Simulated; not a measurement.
# NaO2Cu, ωPBEh: a self-consistent calculation at fixed positions

Program: an electronic-structure code (development build), plane waves with its own PAW datasets. The cell is strained, with displaced atoms. It was generated, and needn't be a real material.

## Input

Lengths are in Å, energies in eV and positions fractional. Keys for the starting density, mixing and convergence are left out.

```yaml
crystal:
  lattice:
    - [-0.004105, 2.763589, -0.002374]
    - [3.177854, -1.38654, -0.000794]
    - [-0.052564, 1.386406, -5.267591]
  atoms:
    - { symbol: Na, position: [0.552284, 0.470284, 0.483796] }
    - { symbol: O, position: [0.347717, 0.870194, 0.201219] }
    - { symbol: O, position: [0.64512, 0.094365, 0.787117] }
    - { symbol: Cu, position: [0.995134, 0.071783, 0.035071], spin: 1.0 }
kpoints:
  mp_grid: { grid: [4, 3, 2], shift: [0, 0, 0] }
magnetization:
  spin_polarized: true
scf:
  occupations: { method: fermi_dirac }
hamiltonian:
  pseudopotentials: { kind: paw }
  xc: wpbeh
basis:
  ecutwfc: 420
```

## Result

The hybrid ran on the mesh above. Its free energy and density were then corrected to a 7×6×4 mesh, by adding the change that a PBE run showed between the two meshes.

- Free energy: -9244.4020 eV per cell, -2311.1005 eV per atom (its zero depends on the PAW datasets)
- Valence electrons: 40
- k-points at the start of the run: 14
- Spin: collinear, with every site's spin moment under 0.01 μB

Electrons near each atom are the smooth valence density's integral over a sphere (radii in Å: Na 1.40, O 0.95, Cu 1.40). The spheres may overlap, only waves up to 11 Å⁻¹ are summed, and the values aren't ionic charges.

| Atom | Electrons |
|---|---|
| Na 1 | 8.42 |
| O 2 | 5.80 |
| O 3 | 5.62 |
| Cu 4 | 19.98 |

Long-wave Fourier components of the smooth valence density, as its integral over the cell times exp(-iG·r), in electrons:

| h k l | d, Å | Re | Im |
|---|---|---|---|
| 0 0 1 | 5.266 | 11.7 | -4.36 |
| 0 1 0 | 3.176 | 13.6 | -6.84 |
| 0 1 -1 | 2.730 | 16.2 | -2.79 |
| 0 1 1 | 2.709 | 23.6 | -5.71 |
| 0 0 2 | 2.633 | 11.3 | -4.99 |
| 1 -1 1 | 2.469 | 3.33 | 6.07 |
| 1 -1 0 | 2.463 | 9.36 | 3.69 |
| 1 0 0 | 2.462 | 2.69 | 2.21 |
| 1 0 1 | 2.460 | 11.6 | -4.24 |
| 1 -1 2 | 2.061 | 21.4 | -1.27 |
| 1 0 -1 | 2.055 | 20.1 | 0.52 |
| 1 0 2 | 2.051 | 5.85 | -3.89 |
| 1 -1 -1 | 2.051 | 4.17 | 10.6 |
| 0 1 -2 | 2.036 | 0.09 | -0.27 |

This state isn't known to be the ground state.
